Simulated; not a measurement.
# NbCrF6P, r2SCAN +U: a self-consistent calculation at fixed positions

Program: an electronic-structure code (development build), plane waves with its own PAW datasets. The cell is a crystal's, with a point defect. It was generated, and needn't be a real material.

## Input

Lengths are in Å, energies in eV and positions fractional. Keys for the starting density, mixing and convergence are left out.

```yaml
crystal:
  lattice:
    - [-0.160228, 5.842278, 0.054605]
    - [5.789181, -0.160228, 0.061869]
    - [2.767278, 2.799368, -4.367423]
  atoms:
    - { symbol: Nb, position: [0.003973, 0.006863, 0.002824] }
    - { symbol: Cr, position: [0.507598, 0.49854, 0.986038] }
    - { symbol: F, position: [0.241059, 0.234209, 0.015239] }
    - { symbol: F, position: [0.248573, 0.786983, 0.988707] }
    - { symbol: F, position: [0.731255, 0.742573, 0.001767] }
    - { symbol: F, position: [0.752374, 0.244878, 0.00501] }
    - { symbol: F, position: [0.212053, 0.211244, 0.581645] }
    - { symbol: F, position: [0.783822, 0.797491, 0.424433] }
    - { symbol: P, position: [0.205434, 0.66236, 0.663617] }
kpoints:
  mp_grid: { grid: [4, 4, 4], shift: [0.0, 0.0, 0.0] }
magnetization:
  spin_polarized: true
scf:
  occupations: { method: fermi_dirac }
hamiltonian:
  pseudopotentials: { kind: paw }
  xc: r2scan
  hubbard:
    projectors: all-electron-ortho-atomic
    sites:
      - { species: Cr, l: d, u_eff: 3.3 }
      - { species: Nb, l: d, u_eff: 3.2 }
    double_counting: amf
basis:
  ecutwfc: 500
```

## Result

- Free energy: -13568.0823 eV per cell, -1507.5647 eV per atom (its zero depends on the PAW datasets)
- Energy extrapolated to zero smearing: -13568.0822 eV per cell
- Valence electrons: 74
- k-points at the start of the run: 36
- Spin: collinear
- Total spin moment of the cell: about -2.0 μB

Electrons near each atom are the smooth valence density's integral over a sphere (radii in Å: Nb 1.40, Cr 1.40, F 0.96, P 1.39). The spheres may overlap, only waves up to 11 Å⁻¹ are summed, and the values aren't ionic charges. The spin moments are the program's own, from other spheres that don't overlap.

| Atom | Electrons | Spin moment, μB |
|---|---|---|
| Nb 1 | 12.04 | 0.39 |
| Cr 2 | 12.97 | -0.02 |
| F 3 | 6.83 | -0.01 |
| F 4 | 6.77 | -0.03 |
| F 5 | 6.78 | -0.01 |
| F 6 | 6.76 | -0.02 |
| F 7 | 6.79 | -0.03 |
| F 8 | 6.79 | -0.02 |
| P 9 | 3.94 | -1.38 |

Long-wave Fourier components of the smooth valence density, as its integral over the cell times exp(-iG·r), in electrons:

| h k l | d, Å | Re | Im |
|---|---|---|---|
| 1 0 0 | 4.916 | 1.55 | -2.89 |
| 0 1 0 | 4.890 | 1.73 | 2.16 |
| 1 0 1 | 4.828 | 3.50 | 1.64 |
| 0 1 1 | 4.792 | 0.18 | -4.83 |
| 0 0 1 | 4.424 | 32.6 | 3.22 |
| 1 -1 0 | 4.226 | 29.3 | -0.20 |
| 1 1 1 | 3.998 | 28.6 | -2.43 |
| 1 -1 1 | 3.059 | 7.28 | -3.33 |
| 1 -1 -1 | 3.053 | 7.42 | -0.64 |
| 1 1 0 | 3.010 | 7.41 | -2.31 |
| 1 1 2 | 2.925 | 6.51 | -1.70 |
| 2 0 1 | 2.917 | 6.25 | -2.63 |
| 0 2 1 | 2.891 | 6.51 | 0.54 |
| 1 0 -1 | 2.653 | -10.9 | 1.28 |

This state isn't known to be the ground state.
